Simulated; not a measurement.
# O16Fe8Mn4, r2SCAN: a self-consistent calculation at fixed positions

Program: an electronic-structure code (development build), plane waves with its own PAW datasets. The cell is disordered. It was generated, and needn't be a real material.

## Input

Lengths are in Å, energies in eV and positions fractional. Keys for the starting density, mixing and convergence are left out.

```yaml
crystal:
  lattice:
    - [7.896463, -1.409976, -0.258253]
    - [1.21711, 5.46584, 0.702783]
    - [0.421908, -0.086669, 7.128947]
  atoms:
    - { symbol: O, position: [0.635388, 0.278573, 0.389538] }
    - { symbol: O, position: [0.040569, 0.124908, 0.486401] }
    - { symbol: O, position: [0.517204, 0.170109, 0.614105] }
    - { symbol: O, position: [0.043213, 0.119661, 0.238161] }
    - { symbol: O, position: [0.791549, 0.959881, 0.360219] }
    - { symbol: O, position: [0.839017, 0.59619, 0.206655] }
    - { symbol: O, position: [0.224381, 0.467031, 0.693685] }
    - { symbol: O, position: [0.818176, 0.173713, 0.514848] }
    - { symbol: O, position: [0.423664, 0.545567, 0.770236] }
    - { symbol: O, position: [0.657533, 0.396728, 0.657007] }
    - { symbol: O, position: [0.431555, 0.548301, 0.14007] }
    - { symbol: O, position: [0.930767, 0.949932, 0.666096] }
    - { symbol: O, position: [0.164667, 0.377135, 0.429794] }
    - { symbol: O, position: [0.031933, 0.706004, 0.805429] }
    - { symbol: O, position: [0.18998, 0.173992, 0.815452] }
    - { symbol: O, position: [0.748827, 0.562434, 0.435193] }
    - { symbol: Fe, position: [0.957422, 0.367229, 0.705732], spin: 4.0 }
    - { symbol: Fe, position: [0.417167, 0.511747, 0.461145], spin: 4.0 }
    - { symbol: Fe, position: [0.538201, 0.209666, 0.919997], spin: 4.0 }
    - { symbol: Fe, position: [0.835995, 0.272892, 0.058043], spin: 4.0 }
    - { symbol: Fe, position: [0.099447, 0.562295, 0.098102], spin: 4.0 }
    - { symbol: Fe, position: [0.310843, 0.201423, 0.203732], spin: 4.0 }
    - { symbol: Fe, position: [0.616915, 0.795131, 0.622828], spin: 4.0 }
    - { symbol: Fe, position: [0.334648, 0.844245, 0.931547], spin: 4.0 }
    - { symbol: Mn, position: [0.29699, 0.948386, 0.552883], spin: 4.5 }
    - { symbol: Mn, position: [0.557935, 0.866888, 0.22719], spin: 4.5 }
    - { symbol: Mn, position: [0.023697, 0.73404, 0.430875], spin: 4.5 }
    - { symbol: Mn, position: [0.788191, 0.84078, 0.937267], spin: 4.5 }
kpoints:
  mp_grid: { grid: [3, 3, 3], shift: [0.0, 0.5, 0.5] }
magnetization:
  spin_polarized: true
scf:
  occupations: { method: gaussian, width: 0.2594 }
hamiltonian:
  pseudopotentials: { kind: paw }
  xc: r2scan
basis:
  ecutwfc: 500
```

## Result

- Free energy: -60547.9492 eV per cell, -2162.4268 eV per atom (its zero depends on the PAW datasets)
- Energy extrapolated to zero smearing: -60547.7423 eV per cell
- Valence electrons: 284
- k-points at the start of the run: 14
- Spin: collinear

Electrons near each atom are the smooth valence density's integral over a sphere (radii in Å: O 0.95, Fe 1.40, Mn 1.40). The spheres may overlap, only waves up to 11 Å⁻¹ are summed, and the values aren't ionic charges. The spin moments are the program's own, from other spheres that don't overlap.

| Atom | Electrons | Spin moment, μB |
|---|---|---|
| O 1 | 5.38 | -0.91 |
| O 2 | 5.51 | -0.01 |
| O 3 | 5.55 | -0.03 |
| O 4 | 5.49 | -0.09 |
| O 5 | 5.50 | -0.09 |
| O 6 | 5.55 | 0.12 |
| O 7 | 5.43 | -0.69 |
| O 8 | 5.44 | 0.03 |
| O 9 | 5.53 | -0.09 |
| O 10 | 5.50 | 0.18 |
| O 11 | 5.54 | 0.08 |
| O 12 | 5.53 | 0.05 |
| O 13 | 5.56 | -0.09 |
| O 14 | 5.53 | 0.01 |
| O 15 | 5.46 | -0.15 |
| O 16 | 5.44 | -0.08 |
| Fe 17 | 15.08 | 3.47 |
| Fe 18 | 15.23 | -3.46 |
| Fe 19 | 15.18 | 3.25 |
| Fe 20 | 15.04 | 3.33 |
| Fe 21 | 15.04 | 3.23 |
| Fe 22 | 15.20 | 3.19 |
| Fe 23 | 15.15 | 3.30 |
| Fe 24 | 15.10 | 3.29 |
| Mn 25 | 13.95 | -4.01 |
| Mn 26 | 14.01 | 3.88 |
| Mn 27 | 13.96 | 4.04 |
| Mn 28 | 13.94 | -4.05 |

Long-wave Fourier components of the smooth valence density, as the integral over the cell of the density times exp(-iG·r), in electrons:

| h k l | d, Å | Re | Im |
|---|---|---|---|
| 1 0 0 | 8.018 | -5.93 | -1.23 |
| 0 0 1 | 7.084 | -14.4 | 3.22 |
| 0 1 0 | 5.596 | -2.09 | -0.96 |
| 1 0 1 | 5.372 | -4.23 | -0.16 |
| 1 0 -1 | 5.247 | 3.41 | 3.25 |
| 0 1 1 | 4.683 | 2.38 | -3.25 |
| 1 1 0 | 4.665 | -14.1 | 3.54 |
| 1 -1 0 | 4.516 | -11.1 | 10.5 |
| 0 1 -1 | 4.147 | 5.50 | -7.93 |
| 1 1 1 | 4.125 | -5.09 | 18.6 |
| 2 0 0 | 4.009 | 12.1 | 14.3 |
| 1 -1 -1 | 3.967 | -27.3 | 7.55 |
| 1 1 -1 | 3.702 | -19.0 | -1.53 |
| 1 -1 1 | 3.666 | -26.1 | -10.0 |

This state isn't known to be the ground state.
